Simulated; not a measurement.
# O2Pa2Br6, a composed functional: a self-consistent calculation at fixed positions

Program: an electronic-structure code (development build), plane waves with its own PAW datasets. The cell matches entry 2106490 of the Crystallography Open Database, at 0.985 times its volume per atom.

## Input

Lengths are in Å, energies in eV and positions fractional. Keys for the starting density, mixing and convergence are left out.

```yaml
crystal:
  lattice:
    - [0.0, 3.850942, 0.0]
    - [8.411688, -1.925471, 0.0]
    - [3.727883, 0.0, -8.504465]
  atoms:
    - { symbol: O, position: [0.731, 0.462, 0.579] }
    - { symbol: O, position: [0.269, 0.538, 0.421] }
    - { symbol: Pa, position: [0.196, 0.392, 0.6849] }
    - { symbol: Pa, position: [0.804, 0.608, 0.3151] }
    - { symbol: Br, position: [0.33, 0.66, 0.7505] }
    - { symbol: Br, position: [0.67, 0.34, 0.2495] }
    - { symbol: Br, position: [0.6169, 0.2338, 0.9341] }
    - { symbol: Br, position: [0.3831, 0.7662, 0.0659] }
    - { symbol: Br, position: [0.0479, 0.0958, 0.6497] }
    - { symbol: Br, position: [0.9521, 0.9042, 0.3503] }
kpoints:
  mp_grid: { grid: [5, 3, 2], shift: [0.5, 0.0, 0.0] }
magnetization:
  spin_polarized: false
scf:
  occupations: { method: fermi_dirac }
  lower_state_search: "off"
hamiltonian:
  pseudopotentials: { kind: paw }
  xc: { exchange: rpw86, correlation: lyp }
basis:
  ecutwfc: 420
```

## Result

- Free energy: -45522.7495 eV per cell, -4552.2750 eV per atom (its zero depends on the PAW datasets)
- Energy extrapolated to zero smearing: -45522.7494 eV per cell
- Valence electrons: 80
- k-points at the start of the run: 16
- Spin: not polarised

Electrons near each atom are the smooth valence density's integral over a sphere (radii in Å: O 0.95, Pa 1.40, Br 1.40). The spheres may overlap, only waves up to 11 Å⁻¹ are summed, and the values aren't ionic charges.

| Atom | Electrons |
|---|---|
| O 1 | 5.89 |
| O 2 | 5.89 |
| Pa 3 | 9.92 |
| Pa 4 | 9.92 |
| Br 5 | 6.15 |
| Br 6 | 6.15 |
| Br 7 | 6.12 |
| Br 8 | 6.12 |
| Br 9 | 6.11 |
| Br 10 | 6.11 |

Long-wave Fourier components of the smooth valence density, as its integral over the cell times exp(-iG·r), in electrons:

| h k l | d, Å | Re | Im |
|---|---|---|---|
| 0 0 1 | 8.505 | -14.9 | 0.00 |
| 0 1 0 | 7.704 | -23.1 | 0.00 |
| 0 1 1 | 7.368 | 25.1 | 0.00 |
| 0 1 -1 | 4.826 | -0.53 | 0.00 |
| 0 1 2 | 4.581 | -1.43 | 0.00 |
| 0 0 2 | 4.252 | -10.1 | 0.00 |
| 0 2 1 | 4.199 | -18.8 | 0.00 |
| 0 2 0 | 3.852 | 3.36 | 0.00 |
| 1 0 0 | 3.736 | 0.95 | 0.00 |
| 1 -1 0 | 3.736 | 0.95 | 0.00 |
| 0 2 2 | 3.684 | 7.30 | 0.00 |
| 1 0 1 | 3.550 | 2.25 | 0.00 |
| 1 -1 -1 | 3.550 | 2.25 | 0.00 |
| 1 0 -1 | 3.304 | -19.4 | 0.00 |

This state isn't known to be the ground state.
